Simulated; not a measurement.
# TeTiPt, PBE: a self-consistent calculation at fixed positions

Program: an electronic-structure code (development build), plane waves with its own PAW datasets. The cell is a known structure type with other elements put in, then strained and with its atoms displaced. It was generated, and needn't be a real material.

## Input

Lengths are in Å, energies in eV and positions fractional. Keys for the starting density, mixing and convergence are left out.

```yaml
crystal:
  lattice:
    - [0.014548, 3.202793, 3.203222]
    - [3.236969, -0.040695, 3.258465]
    - [3.167736, 3.188803, 0.028538]
  atoms:
    - { symbol: Te, position: [0.489541, 0.501873, 0.508386] }
    - { symbol: Ti, position: [0.015845, 0.990145, 0.995754] }
    - { symbol: Pt, position: [0.251107, 0.256611, 0.247907] }
kpoints:
  mp_grid: { grid: [5, 5, 5], shift: [0.0, 0.0, 0.0] }
magnetization:
  spin_polarized: false
scf:
  occupations: { method: fermi_dirac, width: 0.0559 }
  lower_state_search: "off"
hamiltonian:
  pseudopotentials: { kind: paw }
  xc: pbe
basis:
  ecutwfc: 420
```

## Result

- Free energy: -22003.5455 eV per cell, -7334.5152 eV per atom (its zero depends on the PAW datasets)
- Energy extrapolated to zero smearing: -22003.5278 eV per cell
- Valence electrons: 46
- k-points at the start of the run: 63
- Spin: not polarised

Electrons near each atom are the smooth valence density's integral over a sphere (radii in Å: Te 1.40, Ti 1.40, Pt 1.40). The spheres may overlap, only waves up to 11 Å⁻¹ are summed, and the values aren't ionic charges.

| Atom | Electrons |
|---|---|
| Te 1 | 14.15 |
| Ti 2 | 10.69 |
| Pt 3 | 17.12 |

Long-wave Fourier components of the smooth valence density, as its integral over the cell times exp(-iG·r), in electrons:

| h k l | d, Å | Re | Im |
|---|---|---|---|
| 0 1 0 | 3.769 | -3.15 | -12.3 |
| 1 1 1 | 3.706 | -2.12 | 12.7 |
| 1 0 0 | 3.684 | -2.66 | -14.3 |
| 0 0 1 | 3.662 | -2.37 | -11.9 |
| 1 0 1 | 3.216 | 5.95 | -0.49 |
| 1 1 0 | 3.216 | 5.97 | 0.79 |
| 0 1 1 | 3.194 | 5.90 | 0.37 |
| 1 2 1 | 2.296 | 20.7 | -0.40 |
| 1 -1 0 | 2.285 | 20.5 | -0.10 |
| 0 1 -1 | 2.283 | 20.5 | 0.04 |
| 2 1 1 | 2.265 | 20.3 | -0.49 |
| 1 1 2 | 2.247 | 20.1 | -0.43 |
| 1 0 -1 | 2.237 | 19.9 | -0.05 |
| 1 2 0 | 1.959 | -0.56 | 5.89 |

This state isn't known to be the ground state.
